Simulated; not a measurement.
# AgNb, PBE: a self-consistent calculation at fixed positions

Program: an electronic-structure code (development build), plane waves with its own PAW datasets. The system is an isolated atom, molecule or cluster in a periodic box.

## Input

Lengths are in Å, energies in eV and positions fractional. Keys for the starting density, mixing and convergence are left out.

```yaml
crystal:
  lattice:
    - [11.346736, 0.0, 0.0]
    - [0.0, 10.589829, 0.0]
    - [0.0, 0.0, 9.594521]
  atoms:
    - { symbol: Ag, position: [0.628079843, 0.592709634, 0.55470969], spin: 1.0 }
    - { symbol: Nb, position: [0.371920157, 0.407290366, 0.44529031], spin: 5.0 }
kpoints:
  mp_grid: { grid: [1, 1, 1], shift: [0.0, 0.0, 0.0] }
magnetization:
  spin_polarized: true
scf:
  occupations: { method: fermi_dirac }
hamiltonian:
  pseudopotentials: { kind: paw }
  xc: pbe
basis:
  ecutwfc: 420
```

## Result

- Free energy: -12134.2795 eV per cell, -6067.1397 eV per atom (its zero depends on the PAW datasets)
- Energy extrapolated to zero smearing: -12134.1527 eV per cell
- Valence electrons: 32
- k-points at the start of the run: 1
- Spin: collinear
- Total spin moment of the cell: about 4.0 μB

Electrons near each atom are the smooth valence density's integral over a sphere (radii in Å: Ag 1.40, Nb 1.40). The spheres may overlap, only waves up to 11 Å⁻¹ are summed, and the values aren't ionic charges. The spin moments are the program's own, from other spheres that don't overlap.

| Atom | Electrons | Spin moment, μB |
|---|---|---|
| Ag 1 | 17.81 | -0.24 |
| Nb 2 | 11.02 | 3.52 |

Long-wave Fourier components of the smooth valence density, as its integral over the cell times exp(-iG·r), in electrons:

| h k l | d, Å | Re | Im |
|---|---|---|---|
| 1 0 0 | 11.347 | -21.4 | 4.54 |
| 0 1 0 | 10.590 | -25.5 | 3.47 |
| 0 0 1 | 9.595 | -28.4 | 2.13 |
| 1 1 0 | 7.742 | 5.53 | -6.22 |
| 1 -1 0 | 7.742 | 28.5 | -1.40 |
| 1 0 1 | 7.326 | 12.0 | -5.78 |
| 1 0 -1 | 7.326 | 26.0 | -2.82 |
| 0 1 1 | 7.110 | 17.4 | -5.07 |
| 0 1 -1 | 7.110 | 28.0 | -1.50 |
| 1 1 1 | 6.025 | 4.23 | 6.26 |
| 1 1 -1 | 6.025 | -14.1 | 5.47 |
| 1 -1 1 | 6.025 | -23.4 | 3.40 |
| 1 -1 -1 | 6.025 | -27.5 | -0.77 |
| 2 0 0 | 5.673 | -0.88 | -6.31 |

This state isn't known to be the ground state.
